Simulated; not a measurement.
# Na3SO4F, Hartree-Fock: a self-consistent calculation at fixed positions

Program: an electronic-structure code (development build), plane waves with its own PAW datasets. The cell is strained, with displaced atoms. It was generated, and needn't be a real material.

## Input

Lengths are in Å, energies in eV and positions fractional. Keys for the starting density, mixing and convergence are left out.

```yaml
crystal:
  lattice:
    - [4.804103, -0.006046, -0.106033]
    - [-0.156947, 4.902641, -0.084688]
    - [-0.256633, -0.246771, 4.80085]
  atoms:
    - { symbol: Na, position: [0.492319, 0.503155, 0.994097] }
    - { symbol: Na, position: [0.998138, 0.508723, 0.506343] }
    - { symbol: Na, position: [0.497675, 0.011465, 0.500516] }
    - { symbol: S, position: [0.49784, 0.494249, 0.497157] }
    - { symbol: O, position: [0.311744, 0.304237, 0.312887] }
    - { symbol: O, position: [0.673484, 0.670706, 0.331673] }
    - { symbol: O, position: [0.327792, 0.674415, 0.672246] }
    - { symbol: O, position: [0.665898, 0.316885, 0.667533] }
    - { symbol: F, position: [0.9925, 0.99854, 0.998436] }
kpoints:
  mp_grid: { grid: [2, 2, 2], shift: [0, 0, 0] }
magnetization:
  spin_polarized: false
scf:
  occupations: { method: fermi_dirac }
hamiltonian:
  pseudopotentials: { kind: paw }
  xc: hf
basis:
  ecutwfc: 420
```

## Result

The hybrid ran on the mesh above. Its free energy and density were then corrected to a 4×4×4 mesh, by adding the change that a PBE run showed between the two meshes.

- Free energy: -8353.8132 eV per cell, -928.2015 eV per atom (its zero depends on the PAW datasets)
- Valence electrons: 64
- k-points at the start of the run: 8
- Spin: not polarised

Electrons near each atom are the smooth valence density's integral over a sphere (radii in Å: Na 1.40, S 1.32, O 0.95, F 0.96). The spheres may overlap, only waves up to 11 Å⁻¹ are summed, and the values aren't ionic charges.

| Atom | Electrons |
|---|---|
| Na 1 | 9.45 |
| Na 2 | 9.53 |
| Na 3 | 9.65 |
| S 4 | 10.35 |
| O 5 | 6.12 |
| O 6 | 6.11 |
| O 7 | 6.14 |
| O 8 | 6.19 |
| F 9 | 6.77 |

Long-wave Fourier components of the smooth valence density, as its integral over the cell times exp(-iG·r), in electrons:

| h k l | d, Å | Re | Im |
|---|---|---|---|
| 0 1 0 | 4.891 | -14.0 | -0.53 |
| 0 0 1 | 4.789 | -14.8 | 0.39 |
| 1 0 0 | 4.788 | -14.7 | -0.43 |
| 0 1 -1 | 3.547 | 6.33 | 0.83 |
| 1 0 -1 | 3.526 | 6.36 | -0.04 |
| 1 -1 0 | 3.489 | 6.06 | -0.70 |
| 1 1 0 | 3.358 | 5.06 | 1.05 |
| 0 1 1 | 3.309 | 4.91 | -0.31 |
| 1 0 1 | 3.262 | 5.39 | -0.81 |
| 1 1 -1 | 2.892 | 22.4 | -12.9 |
| 1 -1 -1 | 2.829 | 22.1 | 14.3 |
| 1 -1 1 | 2.810 | 21.3 | -10.5 |
| 1 1 1 | 2.626 | 20.0 | 12.4 |
| 0 2 0 | 2.446 | 14.6 | -2.60 |

This state isn't known to be the ground state.
